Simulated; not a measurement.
# InPbCoTeO6, PBE: a self-consistent calculation at fixed positions

Program: an electronic-structure code (development build), plane waves with its own PAW datasets. The cell is a crystal's, with a point defect. It was generated, and needn't be a real material.

## Input

Lengths are in Å, energies in eV and positions fractional. Keys for the starting density, mixing and convergence are left out.

```yaml
crystal:
  lattice:
    - [-2.579479, 2.713531, 3.98695]
    - [2.661506, -2.809094, 4.112562]
    - [2.542581, 2.772196, -4.054543]
  atoms:
    - { symbol: In, position: [0.215527, 0.757417, 0.494884] }
    - { symbol: Pb, position: [0.753675, 0.26532, 0.519073] }
    - { symbol: Co, position: [0.993714, 0.996513, 0.005988] }
    - { symbol: Te, position: [0.499502, 0.516022, 0.0118] }
    - { symbol: O, position: [0.255453, 0.244654, 0.525867] }
    - { symbol: O, position: [0.281671, 0.746131, 0.998687] }
    - { symbol: O, position: [0.752952, 0.727717, 0.485671] }
    - { symbol: O, position: [0.747831, 0.253934, 0.989091] }
    - { symbol: O, position: [0.265798, 0.294372, 0.985896] }
    - { symbol: O, position: [0.752518, 0.720528, 0.97167] }
kpoints:
  mp_grid: { grid: [4, 4, 5], shift: [0.0, 0.0, 0.0] }
magnetization:
  spin_polarized: false
scf:
  occupations: { method: fermi_dirac }
  lower_state_search: "off"
hamiltonian:
  pseudopotentials: { kind: paw }
  xc: pbe
basis:
  ecutwfc: 420
```

## Result

- Free energy: -33005.1511 eV per cell, -3300.5151 eV per atom (its zero depends on the PAW datasets)
- Energy extrapolated to zero smearing: -33005.0793 eV per cell
- Valence electrons: 96
- k-points at the start of the run: 42
- Spin: not polarised

Electrons near each atom are the smooth valence density's integral over a sphere (radii in Å: In 1.40, Pb 1.40, Co 1.39, Te 1.40, O 0.95). The spheres may overlap, only waves up to 11 Å⁻¹ are summed, and the values aren't ionic charges.

| Atom | Electrons |
|---|---|
| In 1 | 11.21 |
| Pb 2 | 11.87 |
| Co 3 | 17.06 |
| Te 4 | 16.65 |
| O 5 | 5.84 |
| O 6 | 5.92 |
| O 7 | 5.86 |
| O 8 | 5.74 |
| O 9 | 5.87 |
| O 10 | 5.71 |

Long-wave Fourier components of the smooth valence density, as its integral over the cell times exp(-iG·r), in electrons:

| h k l | d, Å | Re | Im |
|---|---|---|---|
| 0 1 -1 | 4.592 | -1.80 | 1.86 |
| 1 0 0 | 4.491 | 3.25 | 1.22 |
| 0 1 0 | 4.420 | -1.06 | 1.21 |
| 1 0 -1 | 4.336 | -0.16 | -0.10 |
| 1 1 -1 | 4.048 | 17.3 | 1.90 |
| 1 -1 0 | 3.800 | 16.8 | -1.89 |
| 0 0 1 | 3.749 | 16.6 | 1.52 |
| 0 2 -1 | 2.816 | 26.8 | 2.44 |
| 1 1 -2 | 2.752 | 26.3 | 4.08 |
| 1 1 0 | 2.749 | 25.8 | -0.13 |
| 1 -1 1 | 2.742 | 25.4 | 4.47 |
| 2 0 -1 | 2.728 | 25.4 | 9.03 |
| 1 -1 -1 | 2.601 | 24.0 | 5.32 |
| 1 2 -2 | 2.445 | 4.97 | 0.99 |

This state isn't known to be the ground state.
